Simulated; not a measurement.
# C2B4Li4, r2SCAN: a self-consistent calculation at fixed positions

Program: an electronic-structure code (development build), plane waves with its own PAW datasets. The cell is strained, with displaced atoms. It was generated, and needn't be a real material.

## Input

Lengths are in Å, energies in eV and positions fractional. Keys for the starting density, mixing and convergence are left out.

```yaml
crystal:
  lattice:
    - [4.24068, 2.1e-05, -0.041795]
    - [2.1e-05, 4.240004, -0.014451]
    - [-0.071751, -0.024808, 6.993213]
  atoms:
    - { symbol: C, position: [0.010902, 0.473921, 0.207111] }
    - { symbol: C, position: [0.522052, 0.997241, 0.761788] }
    - { symbol: B, position: [0.181578, 0.495944, 0.056939] }
    - { symbol: B, position: [0.493804, 0.76274, 0.929566] }
    - { symbol: B, position: [0.753541, 0.476633, 0.05622] }
    - { symbol: B, position: [0.497644, 0.272192, 0.953936] }
    - { symbol: Li, position: [0.039204, 0.962103, 0.530121] }
    - { symbol: Li, position: [0.469214, 0.530128, 0.508542] }
    - { symbol: Li, position: [0.518784, 0.97486, 0.216785] }
    - { symbol: Li, position: [0.004518, 0.4859, 0.808857] }
kpoints:
  mp_grid: { grid: [4, 4, 3], shift: [0.0, 0.0, 0.5] }
magnetization:
  spin_polarized: false
scf:
  occupations: { method: fermi_dirac }
  lower_state_search: "off"
hamiltonian:
  pseudopotentials: { kind: paw }
  xc: r2scan
basis:
  ecutwfc: 500
```

## Result

- Free energy: -1944.0315 eV per cell, -194.4031 eV per atom (its zero depends on the PAW datasets)
- Energy extrapolated to zero smearing: -1944.0035 eV per cell
- Valence electrons: 32
- k-points at the start of the run: 26
- Spin: not polarised

Electrons near each atom are the smooth valence density's integral over a sphere (radii in Å: C 1.06, B 1.15, Li 1.40). The spheres may overlap, only waves up to 11 Å⁻¹ are summed, and the values aren't ionic charges.

| Atom | Electrons |
|---|---|
| C 1 | 4.24 |
| C 2 | 3.70 |
| B 3 | 3.89 |
| B 4 | 3.13 |
| B 5 | 3.68 |
| B 6 | 3.25 |
| Li 7 | 2.45 |
| Li 8 | 2.38 |
| Li 9 | 2.72 |
| Li 10 | 3.16 |

Long-wave Fourier components of the smooth valence density, as its integral over the cell times exp(-iG·r), in electrons:

| h k l | d, Å | Re | Im |
|---|---|---|---|
| 0 0 1 | 6.992 | 7.47 | 0.71 |
| 1 0 0 | 4.240 | -3.06 | -0.44 |
| 0 1 0 | 4.240 | -4.18 | 0.22 |
| 1 0 -1 | 3.658 | -1.53 | 4.04 |
| 0 1 -1 | 3.637 | -3.78 | -4.69 |
| 0 1 1 | 3.614 | -4.79 | 1.91 |
| 1 0 1 | 3.594 | -1.71 | -2.01 |
| 0 0 2 | 3.496 | 0.49 | -1.60 |
| 1 -1 0 | 2.998 | -5.80 | 1.37 |
| 1 1 0 | 2.998 | -5.13 | -0.23 |
| 1 1 -1 | 2.775 | -5.10 | -0.79 |
| 1 -1 -1 | 2.765 | -5.72 | -0.31 |
| 1 -1 1 | 2.746 | -4.97 | 0.95 |
| 1 1 1 | 2.736 | -5.59 | 0.59 |

This state isn't known to be the ground state.
